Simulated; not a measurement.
# K2Au2S2, r2SCAN: a self-consistent calculation at fixed positions

Program: an electronic-structure code (development build), plane waves with its own PAW datasets. The cell is a known structure type with other elements put in, then strained and with its atoms displaced. It was generated, and needn't be a real material.

## Input

Lengths are in Å, energies in eV and positions fractional. Keys for the starting density, mixing and convergence are left out.

```yaml
crystal:
  lattice:
    - [3.476936, 4.173552, 0.004409]
    - [3.471658, -4.169167, -0.003382]
    - [-0.000983, -0.006198, -6.64002]
  atoms:
    - { symbol: K, position: [0.366241, 0.610749, 0.762433] }
    - { symbol: K, position: [0.645321, 0.364435, 0.256043] }
    - { symbol: Au, position: [0.99011, 0.999605, 0.994848] }
    - { symbol: Au, position: [0.002987, 0.982268, 0.50623] }
    - { symbol: S, position: [0.806282, 0.203067, 0.757071] }
    - { symbol: S, position: [0.178436, 0.818146, 0.249773] }
kpoints:
  mp_grid: { grid: [4, 4, 3], shift: [0.0, 0.5, 0.5] }
magnetization:
  spin_polarized: false
scf:
  occupations: { method: gaussian, width: 0.1076 }
  lower_state_search: "off"
hamiltonian:
  pseudopotentials: { kind: paw }
  xc: r2scan
basis:
  ecutwfc: 500
```

## Result

- Free energy: -31228.4649 eV per cell, -5204.7442 eV per atom (its zero depends on the PAW datasets)
- Energy extrapolated to zero smearing: -31228.4649 eV per cell
- Valence electrons: 68
- k-points at the start of the run: 24
- Spin: not polarised

Electrons near each atom are the smooth valence density's integral over a sphere (radii in Å: K 1.40, Au 1.40, S 1.32). The spheres may overlap, only waves up to 11 Å⁻¹ are summed, and the values aren't ionic charges.

| Atom | Electrons |
|---|---|
| K 1 | 7.79 |
| K 2 | 7.79 |
| Au 3 | 18.03 |
| Au 4 | 17.98 |
| S 5 | 5.44 |
| S 6 | 5.55 |

Long-wave Fourier components of the smooth valence density, as the integral over the cell of the density times exp(-iG·r), in electrons:

| h k l | d, Å | Re | Im |
|---|---|---|---|
| 0 0 1 | 6.640 | 0.55 | 1.21 |
| 1 0 0 | 5.343 | 27.0 | 1.22 |
| 0 1 0 | 5.336 | 25.5 | 0.81 |
| 1 -1 0 | 4.171 | 22.2 | -1.59 |
| 1 0 -1 | 4.165 | -2.49 | 0.45 |
| 0 1 1 | 4.161 | -1.49 | -1.40 |
| 1 0 1 | 4.160 | 2.20 | 1.13 |
| 0 1 -1 | 4.157 | 1.34 | -1.12 |
| 1 -1 -1 | 3.535 | 15.8 | 1.57 |
| 1 -1 1 | 3.529 | -15.7 | 4.97 |
| 1 1 0 | 3.474 | 43.6 | 2.41 |
| 0 0 2 | 3.320 | 8.20 | 1.37 |
| 1 1 -1 | 3.079 | 1.26 | -1.05 |
| 1 1 1 | 3.078 | -0.55 | 0.51 |

This state isn't known to be the ground state.
